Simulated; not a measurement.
# Fe2In4S8, PBE: a self-consistent calculation at fixed positions

Program: an electronic-structure code (development build), plane waves with its own PAW datasets. The cell is strained, with displaced atoms. It was generated, and needn't be a real material.

## Input

Lengths are in Å, energies in eV and positions fractional. Keys for the starting density, mixing and convergence are left out.

```yaml
crystal:
  lattice:
    - [-0.204203, 5.200242, 5.239594]
    - [5.163568, -0.118632, 5.154022]
    - [5.224636, 5.175739, -0.1797]
  atoms:
    - { symbol: Fe, position: [0.054323, 0.971204, 0.98437] }
    - { symbol: Fe, position: [0.283207, 0.25936, 0.244152] }
    - { symbol: In, position: [0.613265, 0.621667, 0.675565] }
    - { symbol: In, position: [0.156463, 0.587526, 0.601981] }
    - { symbol: In, position: [0.649696, 0.614104, 0.135025] }
    - { symbol: In, position: [0.602357, 0.109054, 0.667823] }
    - { symbol: S, position: [0.439669, 0.359564, 0.395619] }
    - { symbol: S, position: [0.426462, 0.81925, 0.827112] }
    - { symbol: S, position: [0.395566, 0.363541, 0.871109] }
    - { symbol: S, position: [0.848213, 0.442339, 0.865797] }
    - { symbol: S, position: [0.891229, 0.371461, 0.362313] }
    - { symbol: S, position: [0.852978, 0.882867, 0.859359] }
    - { symbol: S, position: [0.451472, 0.845034, 0.381113] }
    - { symbol: S, position: [0.869564, 0.889547, 0.366082] }
kpoints:
  mp_grid: { grid: [3, 3, 3], shift: [0.0, 0.0, 0.5] }
magnetization:
  spin_polarized: false
scf:
  occupations: { method: fermi_dirac }
  lower_state_search: "off"
hamiltonian:
  pseudopotentials: { kind: paw }
  xc: pbe
basis:
  ecutwfc: 420
```

## Result

- Free energy: -38563.3844 eV per cell, -2754.5275 eV per atom (its zero depends on the PAW datasets)
- Energy extrapolated to zero smearing: -38563.0594 eV per cell
- Valence electrons: 132
- k-points at the start of the run: 14
- Spin: not polarised

Electrons near each atom are the smooth valence density's integral over a sphere (radii in Å: Fe 1.40, In 1.40, S 1.32). The spheres may overlap, only waves up to 11 Å⁻¹ are summed, and the values aren't ionic charges.

| Atom | Electrons |
|---|---|
| Fe 1 | 15.19 |
| Fe 2 | 15.32 |
| In 3 | 12.44 |
| In 4 | 11.45 |
| In 5 | 11.69 |
| In 6 | 11.74 |
| S 7 | 5.56 |
| S 8 | 6.16 |
| S 9 | 5.46 |
| S 10 | 5.57 |
| S 11 | 5.27 |
| S 12 | 5.40 |
| S 13 | 5.34 |
| S 14 | 5.23 |

Long-wave Fourier components of the smooth valence density, as its integral over the cell times exp(-iG·r), in electrons:

| h k l | d, Å | Re | Im |
|---|---|---|---|
| 1 0 0 | 6.211 | -11.4 | 0.83 |
| 0 0 1 | 6.173 | 1.06 | 6.25 |
| 0 1 0 | 6.080 | -5.71 | 4.01 |
| 1 1 1 | 5.899 | 3.20 | -3.99 |
| 0 1 1 | 5.290 | -2.09 | 4.62 |
| 1 1 0 | 5.281 | -3.72 | 1.34 |
| 1 0 1 | 5.245 | 0.97 | -2.37 |
| 1 0 -1 | 3.835 | 23.3 | 3.88 |
| 1 -1 0 | 3.777 | 25.7 | -4.75 |
| 0 1 -1 | 3.757 | 25.7 | 0.67 |
| 2 1 1 | 3.687 | 22.8 | -11.7 |
| 1 1 2 | 3.674 | 25.3 | 6.03 |
| 1 2 1 | 3.646 | 24.0 | 7.17 |
| 1 -1 -1 | 3.251 | 26.8 | 9.47 |

This state isn't known to be the ground state.
